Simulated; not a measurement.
# Au2Pd2Sb2, a composed functional: a self-consistent calculation at fixed positions

Program: an electronic-structure code (development build), plane waves with its own PAW datasets. The cell is a known structure type with other elements put in, at an estimated volume. It was generated, and needn't be a real material.

## Input

Lengths are in Å, energies in eV and positions fractional. Keys for the starting density, mixing and convergence are left out.

```yaml
crystal:
  lattice:
    - [2.20552362, 3.82007714, 0.0]
    - [-2.20552362, 3.82007714, 0.0]
    - [0.0, 0.0, 7.45932556]
  atoms:
    - { symbol: Au, position: [0.3333, 0.3334, 0.25] }
    - { symbol: Au, position: [0.6666, 0.6667, 0.75] }
    - { symbol: Pd, position: [0.0, 0.0, 0.0], spin: 1.0 }
    - { symbol: Pd, position: [0.0, 0.0, 0.5], spin: -1.0 }
    - { symbol: Sb, position: [0.3333, 0.3334, 0.75] }
    - { symbol: Sb, position: [0.6666, 0.6667, 0.25] }
kpoints:
  mp_grid: { grid: [3, 3, 1], shift: [0, 0, 0] }
magnetization:
  spin_polarized: true
scf:
  occupations: { method: fermi_dirac }
hamiltonian:
  pseudopotentials: { kind: paw }
  xc:
    exchange: pbe
    correlation: pbe
    exx: { coeff: 0.455, omega: 0.292 }
basis:
  ecutwfc: 420
```

## Result

The hybrid ran on the mesh above. Its free energy and density were then corrected to a 5×5×3 mesh, by adding the change that a PBE run showed between the two meshes.

- Free energy: -53248.9513 eV per cell, -8874.8252 eV per atom (its zero depends on the PAW datasets)
- Valence electrons: 104
- k-points at the start of the run: 4
- Spin: collinear
- Total spin moment of the cell: about -0.3 μB

Electrons near each atom are the smooth valence density's integral over a sphere (radii in Å: Au 1.40, Pd 1.40, Sb 1.40). The spheres may overlap, only waves up to 11 Å⁻¹ are summed, and the values aren't ionic charges. The spin moments are the program's own, from other spheres that don't overlap.

| Atom | Electrons | Spin moment, μB |
|---|---|---|
| Au 1 | 18.06 | -0.02 |
| Au 2 | 18.06 | -0.02 |
| Pd 3 | 17.15 | -0.04 |
| Pd 4 | 17.15 | -0.04 |
| Sb 5 | 13.14 | -0.04 |
| Sb 6 | 13.14 | -0.04 |

Long-wave Fourier components of the smooth valence density, as its integral over the cell times exp(-iG·r), in electrons:

| h k l | d, Å | Re | Im |
|---|---|---|---|
| 0 1 0 | 3.820 | 3.02 | 0.01 |
| 1 0 0 | 3.820 | 3.02 | -0.01 |
| 1 1 0 | 3.820 | 3.03 | 0.00 |
| 0 0 2 | 3.730 | -21.0 | 0.00 |
| 0 1 1 | 3.400 | -5.69 | 0.00 |
| 0 1 -1 | 3.400 | 5.69 | 0.00 |
| 1 0 1 | 3.400 | -5.69 | 0.00 |
| 1 0 -1 | 3.400 | 5.69 | 0.00 |
| 1 1 1 | 3.400 | 5.69 | 0.00 |
| 1 1 -1 | 3.400 | -5.69 | 0.00 |
| 0 1 2 | 2.669 | 39.6 | -0.01 |
| 0 1 -2 | 2.669 | 39.6 | -0.01 |
| 1 0 2 | 2.669 | 39.6 | 0.01 |
| 1 0 -2 | 2.669 | 39.6 | 0.01 |

This state isn't known to be the ground state.
